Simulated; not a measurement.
# Cs3DyF6, r2SCAN: a self-consistent calculation at fixed positions

Program: an electronic-structure code (development build), plane waves with its own PAW datasets. The cell is a known structure type with other elements put in, then strained and with its atoms displaced. It was generated, and needn't be a real material.

## Input

Lengths are in Å, energies in eV and positions fractional. Keys for the starting density, mixing and convergence are left out.

```yaml
crystal:
  lattice:
    - [0.000906, 4.974083, 4.966333]
    - [4.978298, -0.007193, 4.974431]
    - [4.963756, 4.96764, 0.007349]
  atoms:
    - { symbol: Cs, position: [0.491811, 0.5106, 0.487931] }
    - { symbol: Dy, position: [0.009571, 0.987085, 0.989758] }
    - { symbol: Cs, position: [0.259362, 0.263217, 0.211423] }
    - { symbol: Cs, position: [0.750604, 0.748389, 0.758607] }
    - { symbol: F, position: [0.772145, 0.235679, 0.232711] }
    - { symbol: F, position: [0.226207, 0.769109, 0.230762] }
    - { symbol: F, position: [0.19694, 0.784562, 0.806626] }
    - { symbol: F, position: [0.774777, 0.221375, 0.767675] }
    - { symbol: F, position: [0.236253, 0.20612, 0.779655] }
    - { symbol: F, position: [0.754124, 0.795035, 0.219089] }
kpoints:
  mp_grid: { grid: [3, 3, 3], shift: [0.5, 0.0, 0.5] }
magnetization:
  spin_polarized: false
scf:
  occupations: { method: fermi_dirac, width: 0.1366 }
  lower_state_search: standard
hamiltonian:
  pseudopotentials: { kind: paw }
  xc: r2scan
basis:
  ecutwfc: 500
```

## Result

- Free energy: -32546.0265 eV per cell, -3254.6027 eV per atom (its zero depends on the PAW datasets)
- Energy extrapolated to zero smearing: -32545.8478 eV per cell
- Valence electrons: 89
- k-points at the start of the run: 14
- Spin: not polarised

Electrons near each atom are the smooth valence density's integral over a sphere (radii in Å: Cs 1.40, Dy 1.40, F 0.96). The spheres may overlap, only waves up to 11 Å⁻¹ are summed, and the values aren't ionic charges.

| Atom | Electrons |
|---|---|
| Cs 1 | 6.76 |
| Dy 2 | 18.03 |
| Cs 3 | 6.67 |
| Cs 4 | 6.66 |
| F 5 | 6.70 |
| F 6 | 6.72 |
| F 7 | 6.80 |
| F 8 | 6.71 |
| F 9 | 6.72 |
| F 10 | 6.72 |

Long-wave Fourier components of the smooth valence density, as its integral over the cell times exp(-iG·r), in electrons:

| h k l | d, Å | Re | Im |
|---|---|---|---|
| 0 1 0 | 5.751 | 17.6 | 1.62 |
| 1 1 1 | 5.740 | 14.9 | 0.87 |
| 1 0 0 | 5.739 | 16.0 | -0.91 |
| 0 0 1 | 5.729 | 19.4 | 0.33 |
| 1 0 1 | 4.974 | 24.1 | 0.16 |
| 0 1 1 | 4.971 | 24.8 | 4.42 |
| 1 1 0 | 4.967 | 24.5 | 1.49 |
| 1 -1 0 | 3.521 | 14.9 | -2.39 |
| 1 2 1 | 3.519 | 15.3 | 4.35 |
| 0 1 -1 | 3.515 | 15.1 | -0.82 |
| 2 1 1 | 3.514 | 14.3 | -0.21 |
| 1 1 2 | 3.511 | 14.7 | 5.82 |
| 1 0 -1 | 3.508 | 15.3 | -5.48 |
| 1 -1 1 | 3.002 | 12.3 | -1.08 |

This state isn't known to be the ground state.
